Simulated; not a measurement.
# F6KTl2Ta, PBE: a self-consistent calculation at fixed positions

Program: an electronic-structure code (development build), plane waves with its own PAW datasets. The cell is a known structure type with other elements put in, then strained and with its atoms displaced. It was generated, and needn't be a real material.

## Input

Lengths are in Å, energies in eV and positions fractional. Keys for the starting density, mixing and convergence are left out.

```yaml
crystal:
  lattice:
    - [-0.059403, 4.478526, 4.483979]
    - [4.475402, -0.059542, 4.484119]
    - [4.447973, 4.451236, -0.032113]
  atoms:
    - { symbol: F, position: [0.782404, 0.211769, 0.235611] }
    - { symbol: F, position: [0.224009, 0.809189, 0.219465] }
    - { symbol: F, position: [0.227902, 0.760986, 0.775753] }
    - { symbol: F, position: [0.766383, 0.221404, 0.753745] }
    - { symbol: F, position: [0.236465, 0.235317, 0.769426] }
    - { symbol: F, position: [0.774179, 0.760029, 0.237599] }
    - { symbol: K, position: [0.505077, 0.488323, 0.50414] }
    - { symbol: Tl, position: [0.278337, 0.253365, 0.256686] }
    - { symbol: Tl, position: [0.743701, 0.77741, 0.752828] }
    - { symbol: Ta, position: [0.992068, 0.999957, 0.017042] }
kpoints:
  mp_grid: { grid: [4, 4, 4], shift: [0.5, 0.5, 0.0] }
magnetization:
  spin_polarized: false
scf:
  occupations: { method: fermi_dirac }
  lower_state_search: "off"
hamiltonian:
  pseudopotentials: { kind: paw }
  xc: pbe
basis:
  ecutwfc: 420
```

## Result

- Free energy: -39214.0211 eV per cell, -3921.4021 eV per atom (its zero depends on the PAW datasets)
- Energy extrapolated to zero smearing: -39213.8581 eV per cell
- Valence electrons: 90
- k-points at the start of the run: 32
- Spin: not polarised

Electrons near each atom are the smooth valence density's integral over a sphere (radii in Å: F 0.96, K 1.40, Tl 1.40, Ta 1.40). The spheres may overlap, only waves up to 11 Å⁻¹ are summed, and the values aren't ionic charges.

| Atom | Electrons |
|---|---|
| F 1 | 6.74 |
| F 2 | 6.73 |
| F 3 | 6.68 |
| F 4 | 6.68 |
| F 5 | 6.69 |
| F 6 | 6.70 |
| K 7 | 8.01 |
| Tl 8 | 11.12 |
| Tl 9 | 11.12 |
| Ta 10 | 11.36 |

Long-wave Fourier components of the smooth valence density, as its integral over the cell times exp(-iG·r), in electrons:

| h k l | d, Å | Re | Im |
|---|---|---|---|
| 0 1 0 | 5.224 | 10.7 | -0.83 |
| 1 0 0 | 5.224 | 5.92 | 0.78 |
| 0 0 1 | 5.182 | 6.65 | -0.71 |
| 1 1 1 | 5.133 | 5.71 | -0.80 |
| 1 1 0 | 4.500 | 9.76 | 3.93 |
| 1 0 1 | 4.494 | 10.1 | -2.01 |
| 0 1 1 | 4.491 | 9.98 | 0.88 |
| 1 -1 0 | 3.208 | 17.1 | -0.42 |
| 0 1 -1 | 3.191 | 16.5 | 3.14 |
| 1 0 -1 | 3.190 | 16.2 | -0.05 |
| 2 1 1 | 3.168 | 15.1 | -3.80 |
| 1 2 1 | 3.167 | 14.9 | -5.77 |
| 1 1 2 | 3.146 | 15.3 | -6.07 |
| 1 -1 1 | 2.728 | -3.68 | -1.20 |

This state isn't known to be the ground state.
